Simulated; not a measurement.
# Bi2YIO4, HSE06: a self-consistent calculation at fixed positions

Program: an electronic-structure code (development build), plane waves with its own PAW datasets. The cell matches entry 1526549 of the Crystallography Open Database, at 0.980 times its volume per atom.

## Input

Lengths are in Å, energies in eV and positions fractional. Keys for the starting density, mixing and convergence are left out.

```yaml
crystal:
  lattice:
    - [3.870823, 0.0, 0.0]
    - [0.0, 3.870823, 0.0]
    - [0.0, 0.0, 9.486133]
  atoms:
    - { symbol: Bi, position: [0.5, 0.5, 0.7414] }
    - { symbol: Bi, position: [0.5, 0.5, 0.2586] }
    - { symbol: "Y", position: [0.0, 0.0, 0.0] }
    - { symbol: I, position: [0.0, 0.0, 0.5] }
    - { symbol: O, position: [0.5, 0.0, 0.858] }
    - { symbol: O, position: [0.0, 0.5, 0.858] }
    - { symbol: O, position: [0.5, 0.0, 0.142] }
    - { symbol: O, position: [0.0, 0.5, 0.142] }
kpoints:
  mp_grid: { grid: [3, 3, 1], shift: [0, 0, 0] }
magnetization:
  spin_polarized: false
scf:
  occupations: { method: fermi_dirac, width: 0.0797 }
hamiltonian:
  pseudopotentials: { kind: paw }
  xc: hse06
basis:
  ecutwfc: 420
```

## Result

The hybrid ran on the mesh above. Its free energy and density were then corrected to a 5×5×2 mesh, by adding the change that a PBE run showed between the two meshes.

- Free energy: -38443.4405 eV per cell, -4805.4301 eV per atom (its zero depends on the PAW datasets)
- Valence electrons: 82
- k-points at the start of the run: 3
- Spin: not polarised

Electrons near each atom are the smooth valence density's integral over a sphere (radii in Å: Bi 1.40, Y 1.40, I 1.40, O 0.95). The spheres may overlap, only waves up to 11 Å⁻¹ are summed, and the values aren't ionic charges.

| Atom | Electrons |
|---|---|
| Bi 1 | 12.71 |
| Bi 2 | 12.71 |
| Y 3 | 8.91 |
| I 4 | 15.15 |
| O 5 | 5.75 |
| O 6 | 5.75 |
| O 7 | 5.75 |
| O 8 | 5.75 |

Long-wave Fourier components of the smooth valence density, as the integral over the cell of the density times exp(-iG·r), in electrons:

| h k l | d, Å | Re | Im |
|---|---|---|---|
| 0 0 1 | 9.486 | 7.20 | 0.00 |
| 0 0 2 | 4.743 | -5.32 | 0.00 |
| 0 1 0 | 3.871 | -0.51 | 0.00 |
| 1 0 0 | 3.871 | -0.51 | 0.00 |
| 0 1 1 | 3.584 | -4.19 | 0.00 |
| 0 1 -1 | 3.584 | -4.19 | 0.00 |
| 1 0 1 | 3.584 | -4.19 | 0.00 |
| 1 0 -1 | 3.584 | -4.19 | 0.00 |
| 0 0 3 | 3.162 | -19.1 | 0.00 |
| 0 1 2 | 2.999 | 31.0 | 0.00 |
| 0 1 -2 | 2.999 | 31.0 | 0.00 |
| 1 0 2 | 2.999 | 31.0 | 0.00 |
| 1 0 -2 | 2.999 | 31.0 | 0.00 |
| 1 1 0 | 2.737 | 11.0 | 0.00 |

This state isn't known to be the ground state.
